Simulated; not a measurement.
# O2Gd2S, r2SCAN +U: a self-consistent calculation at fixed positions

Program: an electronic-structure code (development build), plane waves with its own PAW datasets. The cell is strained, with displaced atoms. It was generated, and needn't be a real material.

## Input

Lengths are in Å, energies in eV and positions fractional. Keys for the starting density, mixing and convergence are left out.

```yaml
crystal:
  lattice:
    - [1.821604, 3.249864, -0.060322]
    - [-1.890488, 3.289634, 0.032032]
    - [-0.159814, -0.028264, 6.426017]
  atoms:
    - { symbol: O, position: [0.317786, 0.338647, 0.367795], spin: 0.6 }
    - { symbol: O, position: [0.664949, 0.663713, 0.633728], spin: 0.6 }
    - { symbol: Gd, position: [0.701707, 0.659057, 0.269403], spin: -5.0 }
    - { symbol: Gd, position: [0.351113, 0.303041, 0.73213], spin: 5.0 }
    - { symbol: S, position: [0.029845, 0.982946, 0.991937], spin: 0.6 }
kpoints:
  mp_grid: { grid: [6, 6, 3], shift: [0.5, 0.5, 0.0] }
magnetization:
  spin_polarized: true
scf:
  occupations: { method: methfessel_paxton, width: 0.0287 }
  lower_state_search: "off"
hamiltonian:
  pseudopotentials: { kind: paw }
  xc: r2scan
  hubbard:
    projectors: all-electron-ortho-atomic
    sites:
      - { species: Gd, l: f, u_eff: 3.22 }
      - { species: S, l: p, u_eff: 0.0 }
    v: [{ species: [Gd, S], l: [f, p], v: 1.09, r_cut: 3.213 }]
basis:
  ecutwfc: 500
```

## Result

- Free energy: -20746.3562 eV per cell, -4149.2712 eV per atom (its zero depends on the PAW datasets)
- Valence electrons: 54
- Spin: collinear
- Total spin moment of the cell: about 0.0 μB

Electrons near each atom are the smooth valence density's integral over a sphere (radii in Å: O 0.95, Gd 1.40, S 1.32). The spheres may overlap, only waves up to 11 Å⁻¹ are summed, and the values aren't ionic charges. The spin moments are the program's own, from other spheres that don't overlap.

| Atom | Electrons | Spin moment, μB |
|---|---|---|
| O 1 | 5.82 | 0.03 |
| O 2 | 5.79 | -0.02 |
| Gd 3 | 15.95 | -6.75 |
| Gd 4 | 15.91 | 6.83 |
| S 5 | 5.64 | 0.00 |

Long-wave Fourier components of the smooth valence density, as its integral over the cell times exp(-iG·r), in electrons:

| h k l | d, Å | Re | Im |
|---|---|---|---|
| 0 0 1 | 6.420 | -6.19 | 0.33 |
| 1 1 0 | 3.269 | -15.4 | 0.13 |
| 0 1 0 | 3.256 | -11.7 | -0.77 |
| 0 0 2 | 3.210 | -19.4 | 0.51 |
| 1 0 0 | 3.196 | -11.3 | 0.82 |
| 0 1 1 | 2.950 | 19.4 | 2.66 |
| 1 1 -1 | 2.924 | 17.6 | -1.22 |
| 1 0 -1 | 2.917 | -5.43 | 2.62 |
| 1 1 1 | 2.902 | -3.16 | 1.06 |
| 0 1 -1 | 2.859 | -5.44 | -1.97 |
| 1 0 1 | 2.808 | 17.5 | -3.60 |
| 0 1 2 | 2.332 | 11.7 | 0.57 |
| 1 0 -2 | 2.321 | 5.50 | -2.43 |
| 1 1 -2 | 2.301 | 14.4 | -0.12 |

This state isn't known to be the ground state.
